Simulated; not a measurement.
# Pb2Mn2Rh4, PBE: a self-consistent calculation at fixed positions

Program: an electronic-structure code (development build), plane waves with its own PAW datasets. The cell is strained, with displaced atoms. It was generated, and needn't be a real material.

## Input

Lengths are in Å, energies in eV and positions fractional. Keys for the starting density, mixing and convergence are left out.

```yaml
crystal:
  lattice:
    - [-3.116391, 0.008842, 3.134043]
    - [3.166902, -0.008573, 3.184554]
    - [-0.017415, 6.284198, 0.000268]
  atoms:
    - { symbol: Pb, position: [0.058029, 0.013987, 0.519224] }
    - { symbol: Pb, position: [0.457378, 0.488436, 0.004461] }
    - { symbol: Mn, position: [0.966983, 0.011059, 0.013168] }
    - { symbol: Mn, position: [0.450407, 0.524292, 0.459827] }
    - { symbol: Rh, position: [0.968958, 0.538336, 0.266269] }
    - { symbol: Rh, position: [0.500091, 0.012023, 0.744906] }
    - { symbol: Rh, position: [0.972619, 0.502151, 0.776174] }
    - { symbol: Rh, position: [0.543727, 0.033133, 0.307433] }
kpoints:
  mp_grid: { grid: [4, 4, 3], shift: [0.5, 0.0, 0.5] }
magnetization:
  spin_polarized: false
scf:
  occupations: { method: fermi_dirac }
  lower_state_search: "off"
hamiltonian:
  pseudopotentials: { kind: paw }
  xc: pbe
basis:
  ecutwfc: 420
```

## Result

- Free energy: -57218.0466 eV per cell, -7152.2558 eV per atom (its zero depends on the PAW datasets)
- Energy extrapolated to zero smearing: -57217.7585 eV per cell
- Valence electrons: 126
- k-points at the start of the run: 24
- Spin: not polarised

Electrons near each atom are the smooth valence density's integral over a sphere (radii in Å: Pb 1.40, Mn 1.40, Rh 1.40). The spheres may overlap, only waves up to 11 Å⁻¹ are summed, and the values aren't ionic charges.

| Atom | Electrons |
|---|---|
| Pb 1 | 12.52 |
| Pb 2 | 12.31 |
| Mn 3 | 14.38 |
| Mn 4 | 14.70 |
| Rh 5 | 16.39 |
| Rh 6 | 16.42 |
| Rh 7 | 16.33 |
| Rh 8 | 16.52 |

Long-wave Fourier components of the smooth valence density, as its integral over the cell times exp(-iG·r), in electrons:

| h k l | d, Å | Re | Im |
|---|---|---|---|
| 0 0 1 | 6.284 | -4.45 | -2.57 |
| 0 1 0 | 4.491 | 0.16 | -1.02 |
| 1 0 0 | 4.420 | 0.06 | 1.08 |
| 0 1 -1 | 3.661 | -2.47 | -5.70 |
| 0 1 1 | 3.647 | 1.10 | 2.28 |
| 1 0 1 | 3.622 | 13.4 | 7.28 |
| 1 0 -1 | 3.608 | 7.37 | 3.71 |
| 1 1 0 | 3.159 | -7.55 | 7.19 |
| 0 0 2 | 3.142 | -5.59 | 13.7 |
| 1 -1 0 | 3.141 | -8.20 | 0.26 |
| 1 1 1 | 2.823 | 10.2 | -1.07 |
| 1 1 -1 | 2.822 | -3.12 | 7.48 |
| 1 -1 1 | 2.816 | 4.92 | -2.22 |
| 1 -1 -1 | 2.804 | 3.69 | 5.32 |

This state isn't known to be the ground state.
